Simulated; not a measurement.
# Mn2Se2Cs2, a composed functional: a self-consistent calculation at fixed positions

Program: an electronic-structure code (development build), plane waves with its own PAW datasets. The cell is a known structure type with other elements put in, then strained and with its atoms displaced. It was generated, and needn't be a real material.

## Input

Lengths are in Å, energies in eV and positions fractional. Keys for the starting density, mixing and convergence are left out.

```yaml
crystal:
  lattice:
    - [4.311854, 0.094642, -0.212909]
    - [0.094642, 4.520365, -0.147108]
    - [-0.397022, -0.274319, 8.599994]
  atoms:
    - { symbol: Mn, position: [0.021038, 0.95988, 0.009066], spin: 4.5 }
    - { symbol: Mn, position: [0.490945, 0.491772, 0.004227], spin: 4.5 }
    - { symbol: Se, position: [0.028708, 0.533772, 0.185255] }
    - { symbol: Se, position: [0.465196, 0.983108, 0.823664] }
    - { symbol: Cs, position: [0.010083, 0.519648, 0.636908] }
    - { symbol: Cs, position: [0.52584, 0.987001, 0.34677] }
kpoints:
  mp_grid: { grid: [3, 2, 1], shift: [0, 0, 0] }
magnetization:
  spin_polarized: true
scf:
  occupations: { method: fermi_dirac }
hamiltonian:
  pseudopotentials: { kind: paw }
  xc:
    exchange: pbe
    correlation: pbe
    exx: { coeff: 0.387, omega: 0.301 }
basis:
  ecutwfc: 420
```

## Result

The hybrid ran on the mesh above. Its free energy and density were then corrected to a 4×4×2 mesh, by adding the change that a PBE run showed between the two meshes.

- Free energy: -30099.1363 eV per cell, -5016.5227 eV per atom (its zero depends on the PAW datasets)
- Valence electrons: 80
- k-points at the start of the run: 4
- Spin: collinear
- Total spin moment of the cell: about 8.1 μB

Electrons near each atom are the smooth valence density's integral over a sphere (radii in Å: Mn 1.40, Se 1.40, Cs 1.40). The spheres may overlap, only waves up to 11 Å⁻¹ are summed, and the values aren't ionic charges. The spin moments are the program's own, from other spheres that don't overlap.

| Atom | Electrons | Spin moment, μB |
|---|---|---|
| Mn 1 | 13.98 | 4.28 |
| Mn 2 | 13.94 | 4.33 |
| Se 3 | 15.17 | 0.03 |
| Se 4 | 15.12 | 0.02 |
| Cs 5 | 6.73 | -0.04 |
| Cs 6 | 6.75 | -0.05 |

Long-wave Fourier components of the smooth valence density, as its integral over the cell times exp(-iG·r), in electrons:

| h k l | d, Å | Re | Im |
|---|---|---|---|
| 0 0 1 | 8.558 | 31.8 | -2.02 |
| 0 1 0 | 4.511 | -0.12 | 7.85 |
| 1 0 0 | 4.295 | 0.06 | -7.06 |
| 0 0 2 | 4.279 | 4.81 | -1.32 |
| 0 1 -1 | 4.095 | -0.62 | -11.7 |
| 1 0 -1 | 3.991 | -2.21 | 11.0 |
| 0 1 1 | 3.893 | 1.98 | 18.6 |
| 1 0 1 | 3.703 | -0.02 | -20.1 |
| 0 1 -2 | 3.204 | -1.44 | -23.2 |
| 1 0 -2 | 3.183 | -0.08 | 24.5 |
| 1 1 0 | 3.172 | -6.71 | 4.06 |
| 1 1 -1 | 3.089 | 9.00 | 2.61 |
| 1 -1 0 | 3.053 | -8.17 | -4.92 |
| 0 1 2 | 3.013 | 1.02 | 21.1 |

This state isn't known to be the ground state.
